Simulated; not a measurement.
# Ni3Se2Pb2, PBE: a self-consistent calculation at fixed positions

Program: an electronic-structure code (development build), plane waves with its own PAW datasets. The cell is strained, with displaced atoms. It was generated, and needn't be a real material.

## Input

Lengths are in Å, energies in eV and positions fractional. Keys for the starting density, mixing and convergence are left out.

```yaml
crystal:
  lattice:
    - [2.865152, 4.869985, -0.025694]
    - [-2.844681, 4.858166, -0.006333]
    - [-0.023238, -3.258394, 4.780491]
  atoms:
    - { symbol: Ni, position: [0.0066, 0.020544, 0.510126] }
    - { symbol: Ni, position: [0.508318, 0.00878, 0.540757] }
    - { symbol: Ni, position: [0.009954, 0.500283, 0.531983] }
    - { symbol: Se, position: [0.266046, 0.282211, 0.856218] }
    - { symbol: Se, position: [0.727037, 0.702232, 0.167694] }
    - { symbol: Pb, position: [0.475165, 0.524774, 0.463027] }
    - { symbol: Pb, position: [0.997483, 0.997244, 0.996621] }
kpoints:
  mp_grid: { grid: [4, 4, 4], shift: [0.5, 0.0, 0.0] }
magnetization:
  spin_polarized: false
scf:
  occupations: { method: fermi_dirac }
  lower_state_search: "off"
hamiltonian:
  pseudopotentials: { kind: paw }
  xc: pbe
basis:
  ecutwfc: 420
```

## Result

- Free energy: -52271.4032 eV per cell, -7467.3433 eV per atom (its zero depends on the PAW datasets)
- Energy extrapolated to zero smearing: -52271.3385 eV per cell
- Valence electrons: 114
- k-points at the start of the run: 32
- Spin: not polarised

Electrons near each atom are the smooth valence density's integral over a sphere (radii in Å: Ni 1.38, Se 1.40, Pb 1.40). The spheres may overlap, only waves up to 11 Å⁻¹ are summed, and the values aren't ionic charges.

| Atom | Electrons |
|---|---|
| Ni 1 | 17.83 |
| Ni 2 | 17.68 |
| Ni 3 | 17.79 |
| Se 4 | 15.41 |
| Se 5 | 15.06 |
| Pb 6 | 12.03 |
| Pb 7 | 11.96 |

Long-wave Fourier components of the smooth valence density, as its integral over the cell times exp(-iG·r), in electrons:

| h k l | d, Å | Re | Im |
|---|---|---|---|
| 0 0 1 | 4.770 | -31.7 | 4.91 |
| 0 1 0 | 4.652 | 9.21 | -1.40 |
| 1 0 0 | 4.651 | 12.7 | -2.32 |
| 1 1 -1 | 4.614 | 10.2 | 7.85 |
| 1 0 -1 | 4.079 | -18.9 | -2.31 |
| 0 1 -1 | 4.046 | -20.5 | -5.62 |
| 1 1 0 | 4.010 | -19.8 | -1.34 |
| 0 1 1 | 2.896 | 15.7 | 4.43 |
| 1 1 -2 | 2.891 | 16.3 | -10.4 |
| 1 0 1 | 2.883 | 16.2 | 2.98 |
| 1 -1 0 | 2.855 | 21.3 | 3.51 |
| 2 1 -1 | 2.825 | 21.3 | 4.81 |
| 1 2 -1 | 2.815 | 21.0 | 4.21 |
| 1 0 -2 | 2.485 | -3.37 | -1.47 |

This state isn't known to be the ground state.
